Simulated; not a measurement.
# I6Cs2Te, r2SCAN: a self-consistent calculation at fixed positions

Program: an electronic-structure code (development build), plane waves with its own PAW datasets. The cell is a slab in vacuum. It was generated, and needn't be a real material.

## Input

Lengths are in Å, energies in eV and positions fractional. Keys for the starting density, mixing and convergence are left out.

```yaml
crystal:
  lattice:
    - [8.234696, 0.0, 0.0]
    - [4.038843, 7.354344, 0.0]
    - [0.0, 0.0, 17.860425]
  atoms:
    - { symbol: I, position: [0.433172, 0.01626, 0.304779] }
    - { symbol: I, position: [0.308172, 0.335472, 0.10385] }
    - { symbol: I, position: [0.830607, 0.335523, 0.087219] }
    - { symbol: I, position: [0.962847, 0.963128, 0.319408] }
    - { symbol: I, position: [0.963359, 0.512998, 0.265166] }
    - { symbol: I, position: [0.287147, 0.884103, 0.112228] }
    - { symbol: Cs, position: [0.486035, 0.548875, 0.284064] }
    - { symbol: Cs, position: [0.779966, 0.890862, 0.0856] }
    - { symbol: Te, position: [0.147085, 0.219624, 0.189873] }
kpoints:
  mp_grid: { grid: [3, 3, 1], shift: [0.5, 0.0, 0.0] }
magnetization:
  spin_polarized: false
scf:
  occupations: { method: cold, width: 0.1669 }
  lower_state_search: "off"
hamiltonian:
  pseudopotentials: { kind: paw }
  xc: r2scan
basis:
  ecutwfc: 500
```

## Result

- Free energy: -63540.5300 eV per cell, -7060.0589 eV per atom (its zero depends on the PAW datasets)
- Energy extrapolated to zero smearing: -63540.5300 eV per cell
- Valence electrons: 136
- k-points at the start of the run: 5
- Spin: not polarised

Electrons near each atom are the smooth valence density's integral over a sphere (radii in Å: I 1.40, Cs 1.40, Te 1.40). The spheres may overlap, only waves up to 11 Å⁻¹ are summed, and the values aren't ionic charges.

| Atom | Electrons |
|---|---|
| I 1 | 15.06 |
| I 2 | 15.19 |
| I 3 | 15.10 |
| I 4 | 15.06 |
| I 5 | 15.18 |
| I 6 | 15.15 |
| Cs 7 | 6.67 |
| Cs 8 | 6.67 |
| Te 9 | 14.09 |

Long-wave Fourier components of the smooth valence density, as its integral over the cell times exp(-iG·r), in electrons:

| h k l | d, Å | Re | Im |
|---|---|---|---|
| 0 0 1 | 17.860 | 37.2 | -105 |
| 0 0 2 | 8.930 | -38.3 | -33.5 |
| 0 1 0 | 7.354 | 12.6 | -20.2 |
| 1 0 0 | 7.218 | 17.3 | -20.0 |
| 1 1 0 | 7.152 | -16.1 | -20.9 |
| 0 1 1 | 6.800 | -20.8 | -26.8 |
| 0 1 -1 | 6.800 | 6.30 | -6.28 |
| 1 0 1 | 6.692 | -15.9 | -24.2 |
| 1 0 -1 | 6.692 | 19.6 | 6.12 |
| 1 1 1 | 6.640 | -19.2 | 5.13 |
| 1 1 -1 | 6.640 | 14.2 | -28.3 |
| 0 0 3 | 5.954 | 8.20 | -10.9 |
| 0 1 2 | 5.677 | -25.2 | 11.9 |
| 0 1 -2 | 5.677 | 17.6 | -12.0 |

This state isn't known to be the ground state.
